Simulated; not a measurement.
# Co2La2Ge2, r2SCAN: a self-consistent calculation at fixed positions

Program: an electronic-structure code (development build), plane waves with its own PAW datasets. The cell is strained, with displaced atoms. It was generated, and needn't be a real material.

## Input

Lengths are in Å, energies in eV and positions fractional. Keys for the starting density, mixing and convergence are left out.

```yaml
crystal:
  lattice:
    - [4.120381, -0.024651, 0.006593]
    - [-0.024651, 4.239572, -0.004451]
    - [0.011048, -0.007458, 6.960046]
  atoms:
    - { symbol: Co, position: [0.989477, 0.995654, 0.003309] }
    - { symbol: Co, position: [0.518719, 0.503395, 0.99776] }
    - { symbol: La, position: [0.000491, 0.509207, 0.325474] }
    - { symbol: La, position: [0.480279, 0.991444, 0.675403] }
    - { symbol: Ge, position: [0.004557, 0.492889, 0.827069] }
    - { symbol: Ge, position: [0.513221, 0.999297, 0.170507] }
kpoints:
  mp_grid: { grid: [5, 4, 3], shift: [0.0, 0.5, 0.5] }
magnetization:
  spin_polarized: false
scf:
  occupations: { method: gaussian, width: 0.1172 }
  lower_state_search: "off"
hamiltonian:
  pseudopotentials: { kind: paw }
  xc: r2scan
basis:
  ecutwfc: 500
```

## Result

- Free energy: -31401.2912 eV per cell, -5233.5485 eV per atom (its zero depends on the PAW datasets)
- Energy extrapolated to zero smearing: -31401.2736 eV per cell
- Valence electrons: 84
- k-points at the start of the run: 30
- Spin: not polarised

Electrons near each atom are the smooth valence density's integral over a sphere (radii in Å: Co 1.39, La 1.40, Ge 1.40). The spheres may overlap, only waves up to 11 Å⁻¹ are summed, and the values aren't ionic charges.

| Atom | Electrons |
|---|---|
| Co 1 | 16.90 |
| Co 2 | 16.88 |
| La 3 | 8.31 |
| La 4 | 8.31 |
| Ge 5 | 13.31 |
| Ge 6 | 13.33 |

Long-wave Fourier components of the smooth valence density, as the integral over the cell of the density times exp(-iG·r), in electrons:

| h k l | d, Å | Re | Im |
|---|---|---|---|
| 0 0 1 | 6.960 | 36.3 | 0.01 |
| 0 1 0 | 4.239 | 0.01 | 0.96 |
| 1 0 0 | 4.120 | 0.15 | 2.49 |
| 0 1 -1 | 3.624 | -0.32 | 10.2 |
| 0 1 1 | 3.617 | 0.66 | -9.77 |
| 1 0 1 | 3.550 | 1.50 | 12.2 |
| 1 0 -1 | 3.541 | -1.71 | -5.99 |
| 0 0 2 | 3.480 | 9.11 | -0.33 |
| 1 -1 0 | 2.972 | -1.90 | 0.36 |
| 1 1 0 | 2.937 | -1.84 | -0.40 |
| 1 -1 1 | 2.737 | 18.7 | 0.02 |
| 1 -1 -1 | 2.730 | 18.3 | 0.34 |
| 1 1 1 | 2.707 | 19.7 | -0.24 |
| 1 1 -1 | 2.705 | 16.7 | 0.03 |

This state isn't known to be the ground state. Spin polarisation was switched off, and a magnetic state may lie much lower.
